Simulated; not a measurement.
# Na2Al2H8, a composed functional: a self-consistent calculation at fixed positions

Program: an electronic-structure code (development build), plane waves with its own PAW datasets. The cell is strained, with displaced atoms. It was generated, and needn't be a real material.

## Input

Lengths are in Å, energies in eV and positions fractional. Keys for the starting density, mixing and convergence are left out.

```yaml
crystal:
  lattice:
    - [-0.001238, 4.827897, 0.001234]
    - [4.821917, -0.001238, -0.050718]
    - [2.465782, 2.411981, -5.295669]
  atoms:
    - { symbol: Na, position: [0.368322, 0.137591, 0.751953] }
    - { symbol: Na, position: [0.616026, 0.875227, 0.248677] }
    - { symbol: Al, position: [0.878914, 0.640175, 0.735294] }
    - { symbol: Al, position: [0.128667, 0.390545, 0.248652] }
    - { symbol: H, position: [0.631697, 0.302151, 0.922321] }
    - { symbol: H, position: [0.810512, 0.451734, 0.410918] }
    - { symbol: H, position: [0.941857, 0.79511, 0.922541] }
    - { symbol: H, position: [0.285884, 0.130655, 0.420407] }
    - { symbol: H, position: [0.368395, 0.697072, 0.082907] }
    - { symbol: H, position: [0.197037, 0.565217, 0.580524] }
    - { symbol: H, position: [0.053606, 0.222199, 0.083675] }
    - { symbol: H, position: [0.724806, 0.862376, 0.584485] }
kpoints:
  mp_grid: { grid: [4, 4, 4], shift: [0.0, 0.0, 0.0] }
magnetization:
  spin_polarized: false
scf:
  occupations: { method: fermi_dirac }
  lower_state_search: "off"
hamiltonian:
  pseudopotentials: { kind: paw }
  xc: { exchange: { rpbe: 0.2, pbe: 0.8 }, correlation: lda }
basis:
  ecutwfc: 420
```

## Result

- Free energy: -4234.4583 eV per cell, -352.8715 eV per atom (its zero depends on the PAW datasets)
- Energy extrapolated to zero smearing: -4234.4583 eV per cell
- Valence electrons: 32
- k-points at the start of the run: 36
- Spin: not polarised

Electrons near each atom are the smooth valence density's integral over a sphere (radii in Å: Na 1.40, Al 1.40, H 0.66). The spheres may overlap, only waves up to 11 Å⁻¹ are summed, and the values aren't ionic charges.

| Atom | Electrons |
|---|---|
| Na 1 | 8.29 |
| Na 2 | 8.30 |
| Al 3 | 2.48 |
| Al 4 | 2.49 |
| H 5 | 0.73 |
| H 6 | 0.76 |
| H 7 | 0.72 |
| H 8 | 0.73 |
| H 9 | 0.76 |
| H 10 | 0.75 |
| H 11 | 0.73 |
| H 12 | 0.77 |

Long-wave Fourier components of the smooth valence density, as the integral over the cell of the density times exp(-iG·r), in electrons:

| h k l | d, Å | Re | Im |
|---|---|---|---|
| 0 0 1 | 5.270 | 0.10 | -0.09 |
| 0 1 1 | 4.420 | 8.58 | -0.41 |
| 1 0 0 | 4.390 | -8.05 | -0.54 |
| 1 0 1 | 4.388 | 7.70 | 0.50 |
| 0 1 0 | 4.350 | 7.69 | -0.16 |
| 1 -1 0 | 3.412 | 0.48 | 0.02 |
| 1 1 1 | 3.411 | -0.70 | 0.06 |
| 1 -1 -1 | 2.884 | -13.8 | -1.22 |
| 1 1 2 | 2.882 | 14.0 | 0.14 |
| 0 1 2 | 2.868 | -6.84 | 0.45 |
| 1 -1 1 | 2.845 | 14.0 | 1.43 |
| 1 1 0 | 2.845 | -13.9 | 0.00 |
| 1 0 -1 | 2.841 | -7.72 | -0.44 |
| 1 0 2 | 2.840 | 7.87 | 0.33 |

This state isn't known to be the ground state.
